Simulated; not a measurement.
# Ge2YbRh2, r2SCAN: a self-consistent calculation at fixed positions

Program: an electronic-structure code (development build), plane waves with its own PAW datasets. The cell matches entry 1538027 of the Crystallography Open Database, at 0.970 times its volume per atom.

## Input

Lengths are in Å, energies in eV and positions fractional. Keys for the starting density, mixing and convergence are left out.

```yaml
crystal:
  lattice:
    - [-2.01070449, 2.01070449, 4.98221091]
    - [2.01070449, -2.01070449, 4.98221091]
    - [2.01070449, 2.01070449, -4.98221091]
  atoms:
    - { symbol: Ge, position: [0.375, 0.375, 0.0] }
    - { symbol: Ge, position: [0.625, 0.625, 0.0] }
    - { symbol: Yb, position: [0.0, 0.0, 0.0], spin: 1.0 }
    - { symbol: Rh, position: [0.75, 0.25, 0.5], spin: 1.0 }
    - { symbol: Rh, position: [0.25, 0.75, 0.5], spin: 1.0 }
kpoints:
  mp_grid: { grid: [5, 5, 6], shift: [0.0, 0.0, 0.5] }
magnetization:
  spin_polarized: true
scf:
  occupations: { method: fermi_dirac }
hamiltonian:
  pseudopotentials: { kind: paw }
  xc: r2scan
basis:
  ecutwfc: 500
```

## Result

- Free energy: -35246.4745 eV per cell, -7049.2949 eV per atom (its zero depends on the PAW datasets)
- Energy extrapolated to zero smearing: -35246.4140 eV per cell
- Valence electrons: 86
- k-points at the start of the run: 45
- Spin: collinear
- Total spin moment of the cell: about 0.1 μB

Electrons near each atom are the smooth valence density's integral over a sphere (radii in Å: Ge 1.40, Yb 1.40, Rh 1.40). The spheres may overlap, only waves up to 11 Å⁻¹ are summed, and the values aren't ionic charges. The spin moments are the program's own, from other spheres that don't overlap.

| Atom | Electrons | Spin moment, μB |
|---|---|---|
| Ge 1 | 13.67 | 0.00 |
| Ge 2 | 13.67 | 0.00 |
| Yb 3 | 22.08 | 0.05 |
| Rh 4 | 16.70 | 0.00 |
| Rh 5 | 16.70 | 0.00 |

Long-wave Fourier components of the smooth valence density, as its integral over the cell times exp(-iG·r), in electrons:

| h k l | d, Å | Re | Im |
|---|---|---|---|
| 1 1 -1 | 4.982 | -8.11 | 0.00 |
| 0 1 0 | 3.729 | 3.10 | 0.00 |
| 0 1 -1 | 3.729 | 3.10 | 0.00 |
| 1 0 0 | 3.729 | 3.10 | 0.00 |
| 1 0 -1 | 3.729 | 3.10 | 0.00 |
| 0 0 1 | 2.844 | 14.2 | 0.00 |
| 1 -1 0 | 2.844 | 14.2 | 0.00 |
| 1 2 -2 | 2.561 | 27.2 | 0.00 |
| 1 2 -1 | 2.561 | 27.2 | 0.00 |
| 2 1 -2 | 2.561 | 27.2 | 0.00 |
| 2 1 -1 | 2.561 | 27.2 | 0.00 |
| 2 2 -2 | 2.491 | 14.9 | 0.00 |
| 0 2 -1 | 2.470 | 32.1 | 0.00 |
| 1 1 0 | 2.470 | 32.1 | 0.00 |

This state isn't known to be the ground state.
